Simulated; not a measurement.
# ReBr, a composed functional: a self-consistent calculation at fixed positions

Program: an electronic-structure code (development build), plane waves with its own PAW datasets. The cell is a known structure type with other elements put in, at an estimated volume. It was generated, and needn't be a real material.

## Input

Lengths are in Å, energies in eV and positions fractional. Keys for the starting density, mixing and convergence are left out.

```yaml
crystal:
  lattice:
    - [0.0, 2.90735822, 2.90735822]
    - [2.90735822, 0.0, 2.90735822]
    - [2.90735822, 2.90735822, 0.0]
  atoms:
    - { symbol: Re, position: [0.0, 0.0, 0.0] }
    - { symbol: Br, position: [0.25, 0.25, 0.25] }
kpoints:
  mp_grid: { grid: [5, 5, 5], shift: [0.0, 0.0, 0.0] }
magnetization:
  spin_polarized: false
scf:
  occupations: { method: fermi_dirac }
  lower_state_search: "off"
hamiltonian:
  pseudopotentials: { kind: paw }
  xc: { exchange: { pbe: 0.46, slater: 0.54 }, correlation: lda }
basis:
  ecutwfc: 420
```

## Result

- Free energy: -13516.7309 eV per cell, -6758.3655 eV per atom (its zero depends on the PAW datasets)
- Energy extrapolated to zero smearing: -13516.7027 eV per cell
- Valence electrons: 22
- k-points at the start of the run: 10
- Spin: not polarised

Electrons near each atom are the smooth valence density's integral over a sphere (radii in Å: Re 1.40, Br 1.40). The spheres may overlap, only waves up to 11 Å⁻¹ are summed, and the values aren't ionic charges.

| Atom | Electrons |
|---|---|
| Re 1 | 13.53 |
| Br 2 | 6.39 |

Long-wave Fourier components of the smooth valence density, as its integral over the cell times exp(-iG·r), in electrons:

| h k l | d, Å | Re | Im |
|---|---|---|---|
| 0 0 1 | 3.357 | 9.17 | -3.29 |
| 0 1 0 | 3.357 | 9.17 | -3.29 |
| 1 0 0 | 3.357 | 9.17 | -3.29 |
| 1 1 1 | 3.357 | 9.17 | 3.29 |
| 0 1 1 | 2.907 | 5.41 | 0.00 |
| 1 0 1 | 2.907 | 5.41 | 0.00 |
| 1 1 0 | 2.907 | 5.41 | 0.00 |
| 0 1 -1 | 2.056 | 5.73 | 0.00 |
| 1 0 -1 | 2.056 | 5.73 | 0.00 |
| 1 1 2 | 2.056 | 5.73 | 0.00 |
| 1 2 1 | 2.056 | 5.73 | 0.00 |
| 1 -1 0 | 2.056 | 5.73 | 0.00 |
| 2 1 1 | 2.056 | 5.73 | 0.00 |
| 0 1 2 | 1.753 | 3.49 | 0.21 |

This state isn't known to be the ground state.
